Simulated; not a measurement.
# LuN, PBE with spin-orbit coupling: a self-consistent calculation at fixed positions

Program: an electronic-structure code (development build), plane waves with its own PAW datasets. The cell is a known structure type with other elements put in, then strained and with its atoms displaced. It was generated, and needn't be a real material.

## Input

Lengths are in Å, energies in eV and positions fractional. Keys for the starting density, mixing and convergence are left out.

```yaml
crystal:
  lattice:
    - [-0.078265, 2.416739, 2.400276]
    - [2.39605, -0.109138, 2.431149]
    - [2.358458, 2.41002, -0.071546]
  atoms:
    - { symbol: Lu, position: [0.006725, 0.990802, 0.997628] }
    - { symbol: "N", position: [0.50247, 0.488759, 0.491312] }
kpoints:
  mp_grid: { grid: [6, 6, 6], shift: [0.5, 0.5, 0.5] }
magnetization:
  noncollinear: true
  spin_orbit: true
scf:
  occupations: { method: fermi_dirac, width: 0.0187 }
hamiltonian:
  pseudopotentials: { kind: paw_fr }
  xc: pbe
basis:
  ecutwfc: 420
```

## Result

- Free energy: -15136.9519 eV per cell, -7568.4759 eV per atom (its zero depends on the PAW datasets)
- Energy extrapolated to zero smearing: -15136.9519 eV per cell
- Valence electrons: 30
- k-points at the start of the run: 108
- Spin: spinor wavefunctions, with every site's spin moment under 0.01 μB

Electrons near each atom are the smooth valence density's integral over a sphere (radii in Å: Lu 1.40, N 1.02). The spheres may overlap, only waves up to 11 Å⁻¹ are summed, and the values aren't ionic charges.

| Atom | Electrons |
|---|---|
| Lu 1 | 22.96 |
| N 2 | 4.80 |

Long-wave Fourier components of the smooth valence density, as the integral over the cell of the density times exp(-iG·r), in electrons:

| h k l | d, Å | Re | Im |
|---|---|---|---|
| 0 1 0 | 2.890 | 13.4 | 0.73 |
| 1 0 0 | 2.844 | 13.3 | -0.65 |
| 0 0 1 | 2.832 | 13.3 | 0.06 |
| 1 1 1 | 2.724 | 13.0 | 0.14 |
| 1 0 1 | 2.464 | 18.0 | -0.30 |
| 1 1 0 | 2.450 | 17.9 | 0.39 |
| 0 1 1 | 2.414 | 17.6 | 1.43 |
| 0 1 -1 | 1.775 | 12.5 | 0.49 |
| 1 -1 0 | 1.767 | 12.4 | -1.22 |
| 1 0 -1 | 1.735 | 12.1 | -0.71 |
| 1 2 1 | 1.704 | 11.7 | 1.17 |
| 2 1 1 | 1.702 | 11.8 | 0.01 |
| 1 1 2 | 1.685 | 11.5 | 0.69 |
| 1 -1 1 | 1.518 | 7.73 | -0.72 |

This state isn't known to be the ground state.
